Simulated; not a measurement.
# O6Ba2MoCo, r2SCAN: a self-consistent calculation at fixed positions

Program: an electronic-structure code (development build), plane waves with its own PAW datasets. The cell is strained, with displaced atoms. It was generated, and needn't be a real material.

## Input

Lengths are in Å, energies in eV and positions fractional. Keys for the starting density, mixing and convergence are left out.

```yaml
crystal:
  lattice:
    - [-0.025334, 4.120919, 4.076505]
    - [4.06544, 0.039094, 4.012076]
    - [4.037386, 4.028436, 0.067148]
  atoms:
    - { symbol: O, position: [0.736747, 0.269701, 0.265752] }
    - { symbol: O, position: [0.289263, 0.720166, 0.243403] }
    - { symbol: O, position: [0.263465, 0.72242, 0.755404] }
    - { symbol: O, position: [0.741705, 0.299867, 0.704346] }
    - { symbol: O, position: [0.237035, 0.248428, 0.759029] }
    - { symbol: O, position: [0.735725, 0.775216, 0.24559] }
    - { symbol: Ba, position: [0.260628, 0.248018, 0.257082] }
    - { symbol: Ba, position: [0.74761, 0.7296, 0.764298] }
    - { symbol: Mo, position: [0.508171, 0.502808, 0.501004] }
    - { symbol: Co, position: [0.994735, 0.998508, 0.998101] }
kpoints:
  mp_grid: { grid: [4, 4, 4], shift: [0.0, 0.0, 0.5] }
magnetization:
  spin_polarized: false
scf:
  occupations: { method: fermi_dirac }
  lower_state_search: "off"
hamiltonian:
  pseudopotentials: { kind: paw }
  xc: r2scan
basis:
  ecutwfc: 500
```

## Result

- Free energy: -25447.0586 eV per cell, -2544.7059 eV per atom (its zero depends on the PAW datasets)
- Energy extrapolated to zero smearing: -25446.9936 eV per cell
- Valence electrons: 87
- k-points at the start of the run: 32
- Spin: not polarised

Electrons near each atom are the smooth valence density's integral over a sphere (radii in Å: O 0.95, Ba 1.40, Mo 1.40, Co 1.39). The spheres may overlap, only waves up to 11 Å⁻¹ are summed, and the values aren't ionic charges.

| Atom | Electrons |
|---|---|
| O 1 | 5.74 |
| O 2 | 5.72 |
| O 3 | 5.73 |
| O 4 | 5.82 |
| O 5 | 5.69 |
| O 6 | 5.73 |
| Ba 7 | 7.40 |
| Ba 8 | 7.41 |
| Mo 9 | 13.71 |
| Co 10 | 16.63 |

Long-wave Fourier components of the smooth valence density, as the integral over the cell of the density times exp(-iG·r), in electrons:

| h k l | d, Å | Re | Im |
|---|---|---|---|
| 1 0 0 | 4.739 | 1.20 | 1.11 |
| 1 1 1 | 4.700 | 4.36 | 1.51 |
| 0 1 0 | 4.638 | 0.24 | 0.36 |
| 0 0 1 | 4.596 | 3.41 | -0.01 |
| 0 1 1 | 4.064 | 23.4 | 0.59 |
| 1 0 1 | 4.053 | 23.8 | 0.45 |
| 1 1 0 | 4.009 | 23.1 | -2.05 |
| 2 1 1 | 2.898 | 17.0 | -0.46 |
| 1 -1 0 | 2.889 | 17.7 | 1.34 |
| 1 2 1 | 2.855 | 16.7 | 0.74 |
| 1 0 -1 | 2.853 | 16.5 | -3.53 |
| 1 1 2 | 2.851 | 16.9 | -0.98 |
| 0 1 -1 | 2.805 | 17.1 | 3.82 |
| 2 0 1 | 2.473 | 7.28 | 1.44 |

This state isn't known to be the ground state. Spin polarisation was switched off, and a magnetic state may lie much lower.
